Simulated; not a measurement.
# Ru3DyGa2, PBE: a self-consistent calculation at fixed positions

Program: an electronic-structure code (development build), plane waves with its own PAW datasets. The cell is a known structure type with other elements put in, at an estimated volume. It was generated, and needn't be a real material.

## Input

Lengths are in Å, energies in eV and positions fractional. Keys for the starting density, mixing and convergence are left out.

```yaml
crystal:
  lattice:
    - [4.550772, 7.882166, 0.0]
    - [-4.550772, 7.882166, 0.0]
    - [0.0, 0.0, 4.196025]
  atoms:
    - { symbol: Ru, position: [0.5, 0.5, 0.5] }
    - { symbol: Ru, position: [0.5, 0.0, 0.5] }
    - { symbol: Ru, position: [0.0, 0.5, 0.5] }
    - { symbol: Dy, position: [0.0, 0.0, 0.0] }
    - { symbol: Ga, position: [0.3333, 0.3334, 0.0] }
    - { symbol: Ga, position: [0.6666, 0.6667, 0.0] }
kpoints:
  mp_grid: { grid: [3, 3, 4], shift: [0.0, 0.0, 0.0] }
magnetization:
  spin_polarized: false
scf:
  occupations: { method: fermi_dirac }
  lower_state_search: "off"
hamiltonian:
  pseudopotentials: { kind: paw }
  xc: pbe
basis:
  ecutwfc: 420
```

## Result

- Free energy: -35786.2085 eV per cell, -5964.3681 eV per atom (its zero depends on the PAW datasets)
- Energy extrapolated to zero smearing: -35785.4008 eV per cell
- Valence electrons: 94
- k-points at the start of the run: 12
- Spin: not polarised

Electrons near each atom are the smooth valence density's integral over a sphere (radii in Å: Ru 1.40, Dy 1.40, Ga 1.40). The spheres may overlap, only waves up to 11 Å⁻¹ are summed, and the values aren't ionic charges.

| Atom | Electrons |
|---|---|
| Ru 1 | 14.44 |
| Ru 2 | 14.44 |
| Ru 3 | 14.44 |
| Dy 4 | 17.72 |
| Ga 5 | 11.46 |
| Ga 6 | 11.46 |

Long-wave Fourier components of the smooth valence density, as its integral over the cell times exp(-iG·r), in electrons:

| h k l | d, Å | Re | Im |
|---|---|---|---|
| 0 1 0 | 7.882 | -8.82 | 0.00 |
| 1 0 0 | 7.882 | -8.82 | 0.00 |
| 1 1 0 | 7.882 | -8.81 | 0.00 |
| 1 -1 0 | 4.551 | 24.5 | 0.01 |
| 1 2 0 | 4.551 | 24.5 | -0.01 |
| 2 1 0 | 4.551 | 24.5 | 0.01 |
| 0 0 1 | 4.196 | -0.47 | 0.00 |
| 0 2 0 | 3.941 | 39.8 | 0.01 |
| 2 0 0 | 3.941 | 39.8 | -0.01 |
| 2 2 0 | 3.941 | 39.8 | 0.00 |
| 0 1 1 | 3.704 | 15.6 | 0.00 |
| 0 1 -1 | 3.704 | 15.6 | 0.00 |
| 1 0 1 | 3.704 | 15.6 | 0.00 |
| 1 0 -1 | 3.704 | 15.6 | 0.00 |

This state isn't known to be the ground state.
